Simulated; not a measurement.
# Cd4P6Br2, r2SCAN: a self-consistent calculation at fixed positions

Program: an electronic-structure code (development build), plane waves with its own PAW datasets. The cell matches entry 1001296 of the Crystallography Open Database, at 0.971 times its volume per atom.

## Input

Lengths are in Å, energies in eV and positions fractional. Keys for the starting density, mixing and convergence are left out.

```yaml
crystal:
  lattice:
    - [3.999117, 4.499688, 0.0]
    - [3.999117, -4.499688, 0.0]
    - [1.333963, 0.0, -7.340304]
  atoms:
    - { symbol: Cd, position: [0.147, 0.853, 0.0] }
    - { symbol: Cd, position: [0.853, 0.147, 0.5] }
    - { symbol: Cd, position: [0.651, 0.357, 0.92] }
    - { symbol: Cd, position: [0.357, 0.651, 0.42] }
    - { symbol: P, position: [0.168, 0.092, 0.685] }
    - { symbol: P, position: [0.092, 0.168, 0.185] }
    - { symbol: P, position: [0.042, 0.458, 0.995] }
    - { symbol: P, position: [0.458, 0.042, 0.495] }
    - { symbol: P, position: [0.418, 0.338, 0.21] }
    - { symbol: P, position: [0.338, 0.418, 0.71] }
    - { symbol: Br, position: [0.623, 0.875, 0.93] }
    - { symbol: Br, position: [0.875, 0.623, 0.43] }
kpoints:
  mp_grid: { grid: [3, 3, 3], shift: [0.0, 0.0, 0.5] }
magnetization:
  spin_polarized: false
scf:
  occupations: { method: fermi_dirac }
  lower_state_search: "off"
hamiltonian:
  pseudopotentials: { kind: paw }
  xc: r2scan
basis:
  ecutwfc: 500
```

## Result

- Free energy: -43216.4214 eV per cell, -3601.3684 eV per atom (its zero depends on the PAW datasets)
- Energy extrapolated to zero smearing: -43216.4211 eV per cell
- Valence electrons: 124
- k-points at the start of the run: 10
- Spin: not polarised

Electrons near each atom are the smooth valence density's integral over a sphere (radii in Å: Cd 1.40, P 1.39, Br 1.40). The spheres may overlap, only waves up to 11 Å⁻¹ are summed, and the values aren't ionic charges.

| Atom | Electrons |
|---|---|
| Cd 1 | 18.85 |
| Cd 2 | 18.85 |
| Cd 3 | 18.83 |
| Cd 4 | 18.83 |
| P 5 | 4.85 |
| P 6 | 4.85 |
| P 7 | 4.64 |
| P 8 | 4.64 |
| P 9 | 4.63 |
| P 10 | 4.63 |
| Br 11 | 6.11 |
| Br 12 | 6.11 |

Long-wave Fourier components of the smooth valence density, as the integral over the cell of the density times exp(-iG·r), in electrons:

| h k l | d, Å | Re | Im |
|---|---|---|---|
| 0 1 0 | 5.924 | -0.33 | -4.10 |
| 1 0 0 | 5.924 | -0.33 | -4.10 |
| 0 1 1 | 4.947 | 10.0 | 5.12 |
| 1 0 1 | 4.947 | -10.0 | -5.12 |
| 1 -1 0 | 4.500 | -12.3 | 0.00 |
| 0 1 -1 | 4.334 | -11.1 | 0.31 |
| 1 0 -1 | 4.334 | 11.1 | -0.31 |
| 1 1 0 | 3.935 | 48.1 | -1.64 |
| 1 -1 1 | 3.836 | 10.5 | -45.2 |
| 1 -1 -1 | 3.836 | -10.5 | -45.2 |
| 0 0 2 | 3.670 | 48.5 | 25.7 |
| 0 1 2 | 3.327 | 1.14 | -8.46 |
| 1 0 2 | 3.327 | 1.14 | -8.46 |
| 0 2 0 | 2.962 | -11.5 | 0.29 |

This state isn't known to be the ground state.
